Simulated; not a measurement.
# AsOSeCH4F, PBE0: a self-consistent calculation at fixed positions

Program: an electronic-structure code (development build), plane waves with its own PAW datasets. The system is an isolated atom, molecule or cluster in a periodic box.

## Input

Lengths are in Å, energies in eV and positions fractional. Keys for the starting density, mixing and convergence are left out.

```yaml
crystal:
  lattice:
    - [12.456091, 0.0, 0.0]
    - [0.0, 13.974292, 0.0]
    - [0.0, 0.0, 13.131681]
  atoms:
    - { symbol: As, position: [0.546919889, 0.639729163, 0.490024014] }
    - { symbol: O, position: [0.608193067, 0.522389274, 0.460998937] }
    - { symbol: Se, position: [0.503385866, 0.435450899, 0.448338564] }
    - { symbol: C, position: [0.468179825, 0.425138754, 0.584530485] }
    - { symbol: H, position: [0.450656919, 0.610759692, 0.549810409] }
    - { symbol: F, position: [0.467949209, 0.650759909, 0.371649509] }
    - { symbol: H, position: [0.447827395, 0.349240091, 0.598888674] }
    - { symbol: H, position: [0.391806933, 0.465120371, 0.600505552] }
    - { symbol: H, position: [0.525667789, 0.449954563, 0.628350491] }
kpoints:
  mp_grid: { grid: [1, 1, 1], shift: [0, 0, 0] }
magnetization:
  spin_polarized: false
scf:
  occupations: { method: fixed }
hamiltonian:
  pseudopotentials: { kind: paw }
  xc: pbe0
basis:
  ecutwfc: 420
```

## Result

- Free energy: -12015.5234 eV per cell, -1335.0582 eV per atom (its zero depends on the PAW datasets)
- Valence electrons: 52
- k-points at the start of the run: 1
- Spin: not polarised

Electrons near each atom are the smooth valence density's integral over a sphere (radii in Å: As 1.40, O 0.95, Se 1.40, C 1.06, H 0.66, F 0.96). The spheres may overlap, only waves up to 11 Å⁻¹ are summed, and the values aren't ionic charges.

| Atom | Electrons |
|---|---|
| As 1 | 14.57 |
| O 2 | 5.73 |
| Se 3 | 15.61 |
| C 4 | 4.64 |
| H 5 | 0.74 |
| F 6 | 6.70 |
| H 7 | 0.85 |
| H 8 | 0.84 |
| H 9 | 1.02 |

Long-wave Fourier components of the smooth valence density, as the integral over the cell of the density times exp(-iG·r), in electrons:

| h k l | d, Å | Re | Im |
|---|---|---|---|
| 0 1 0 | 13.974 | -40.3 | 9.11 |
| 0 0 1 | 13.132 | -46.3 | -8.49 |
| 1 0 0 | 12.456 | -48.1 | 5.09 |
| 0 1 1 | 9.569 | 40.7 | -1.89 |
| 0 1 -1 | 9.569 | 31.7 | -14.0 |
| 1 1 0 | 9.298 | 34.3 | -12.5 |
| 1 -1 0 | 9.298 | 40.0 | 3.97 |
| 1 0 1 | 9.037 | 44.0 | 2.50 |
| 1 0 -1 | 9.037 | 41.7 | -13.6 |
| 1 1 1 | 7.589 | -35.8 | 5.09 |
| 1 1 -1 | 7.589 | -24.8 | 18.2 |
| 1 -1 1 | 7.589 | -33.3 | -7.42 |
| 1 -1 -1 | 7.589 | -39.3 | 2.24 |
| 0 2 0 | 6.987 | 14.5 | -6.86 |

This state isn't known to be the ground state.
